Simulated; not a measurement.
# ThC, PBE: a self-consistent calculation at fixed positions

Program: an electronic-structure code (development build), plane waves with its own PAW datasets. The cell matches entry 2106136 of the Crystallography Open Database, at 0.985 times its volume per atom.

## Input

Lengths are in Å, energies in eV and positions fractional. Keys for the starting density, mixing and convergence are left out.

```yaml
crystal:
  lattice:
    - [0.0, 2.888711, 2.888711]
    - [2.888711, 0.0, 2.888711]
    - [2.888711, 2.888711, 0.0]
  atoms:
    - { symbol: Th, position: [0.0, 0.0, 0.0] }
    - { symbol: C, position: [0.5, 0.5, 0.5] }
kpoints:
  mp_grid: { grid: [5, 5, 5], shift: [0.0, 0.0, 0.0] }
magnetization:
  spin_polarized: false
scf:
  occupations: { method: gaussian, width: 0.0617 }
  lower_state_search: "off"
hamiltonian:
  pseudopotentials: { kind: paw }
  xc: pbe
basis:
  ecutwfc: 420
```

## Result

- Free energy: -13484.3762 eV per cell, -6742.1881 eV per atom (its zero depends on the PAW datasets)
- Energy extrapolated to zero smearing: -13484.3745 eV per cell
- Valence electrons: 16
- k-points at the start of the run: 10
- Spin: not polarised

Electrons near each atom are the smooth valence density's integral over a sphere (radii in Å: Th 1.40, C 1.06). The spheres may overlap, only waves up to 11 Å⁻¹ are summed, and the values aren't ionic charges.

| Atom | Electrons |
|---|---|
| Th 1 | 8.36 |
| C 2 | 3.41 |

Long-wave Fourier components of the smooth valence density, as its integral over the cell times exp(-iG·r), in electrons:

| h k l | d, Å | Re | Im |
|---|---|---|---|
| 0 0 1 | 3.336 | 1.89 | 0.00 |
| 0 1 0 | 3.336 | 1.89 | 0.00 |
| 1 0 0 | 3.336 | 1.89 | 0.00 |
| 1 1 1 | 3.336 | 1.89 | 0.00 |
| 0 1 1 | 2.889 | 5.79 | 0.00 |
| 1 0 1 | 2.889 | 5.79 | 0.00 |
| 1 1 0 | 2.889 | 5.79 | 0.00 |
| 0 1 -1 | 2.043 | 2.30 | 0.00 |
| 1 0 -1 | 2.043 | 2.30 | 0.00 |
| 1 1 2 | 2.043 | 2.30 | 0.00 |
| 1 2 1 | 2.043 | 2.30 | 0.00 |
| 1 -1 0 | 2.043 | 2.30 | 0.00 |
| 2 1 1 | 2.043 | 2.30 | 0.00 |
| 0 1 2 | 1.742 | -0.26 | 0.00 |

This state isn't known to be the ground state.
